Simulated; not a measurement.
# ReF6Rb2, RPBE: a self-consistent calculation at fixed positions

Program: an electronic-structure code (development build), plane waves with its own PAW datasets. The cell is strained, with displaced atoms. It was generated, and needn't be a real material.

## Input

Lengths are in Å, energies in eV and positions fractional. Keys for the starting density, mixing and convergence are left out.

```yaml
crystal:
  lattice:
    - [3.094409, 5.086911, 0.197738]
    - [-2.802959, 4.918642, 0.094118]
    - [0.081576, 0.132655, 4.52354]
  atoms:
    - { symbol: Re, position: [0.018912, 0.981599, 0.995327] }
    - { symbol: F, position: [0.322051, 0.839953, 0.198737] }
    - { symbol: F, position: [0.861146, 0.307467, 0.230648] }
    - { symbol: F, position: [0.862035, 0.823118, 0.223834] }
    - { symbol: F, position: [0.162816, 0.168102, 0.763231] }
    - { symbol: F, position: [0.155575, 0.673239, 0.784263] }
    - { symbol: F, position: [0.683117, 0.173366, 0.775579] }
    - { symbol: Rb, position: [0.347569, 0.341126, 0.298661] }
    - { symbol: Rb, position: [0.661906, 0.671178, 0.697991] }
kpoints:
  mp_grid: { grid: [4, 4, 4], shift: [0.5, 0.0, 0.0] }
magnetization:
  spin_polarized: false
scf:
  occupations: { method: fermi_dirac }
  lower_state_search: "off"
hamiltonian:
  pseudopotentials: { kind: paw }
  xc: rpbe
basis:
  ecutwfc: 420
```

## Result

- Free energy: -22294.7856 eV per cell, -2477.1984 eV per atom (its zero depends on the PAW datasets)
- Energy extrapolated to zero smearing: -22294.5973 eV per cell
- Valence electrons: 75
- k-points at the start of the run: 32
- Spin: not polarised

Electrons near each atom are the smooth valence density's integral over a sphere (radii in Å: Re 1.40, F 0.96, Rb 1.40). The spheres may overlap, only waves up to 11 Å⁻¹ are summed, and the values aren't ionic charges.

| Atom | Electrons |
|---|---|
| Re 1 | 14.90 |
| F 2 | 6.80 |
| F 3 | 6.77 |
| F 4 | 6.82 |
| F 5 | 6.78 |
| F 6 | 6.85 |
| F 7 | 6.73 |
| Rb 8 | 7.51 |
| Rb 9 | 7.51 |

Long-wave Fourier components of the smooth valence density, as its integral over the cell times exp(-iG·r), in electrons:

| h k l | d, Å | Re | Im |
|---|---|---|---|
| 1 0 0 | 5.200 | 14.3 | -2.03 |
| 1 1 0 | 4.990 | 13.8 | 0.24 |
| 0 1 0 | 4.951 | 12.1 | 1.04 |
| 0 0 1 | 4.516 | 13.9 | 0.52 |
| 1 0 1 | 3.514 | 12.1 | -2.92 |
| 1 1 1 | 3.448 | 11.8 | -0.24 |
| 0 1 1 | 3.337 | 13.3 | 2.54 |
| 0 1 -1 | 3.336 | 9.89 | 2.43 |
| 1 0 -1 | 3.314 | 10.5 | -1.47 |
| 1 1 -1 | 3.257 | 12.7 | 0.35 |
| 2 1 0 | 2.969 | 5.52 | -0.09 |
| 1 -1 0 | 2.944 | 5.23 | -2.00 |
| 1 2 0 | 2.829 | 4.67 | -1.50 |
| 2 0 0 | 2.600 | -8.30 | -0.50 |

This state isn't known to be the ground state.
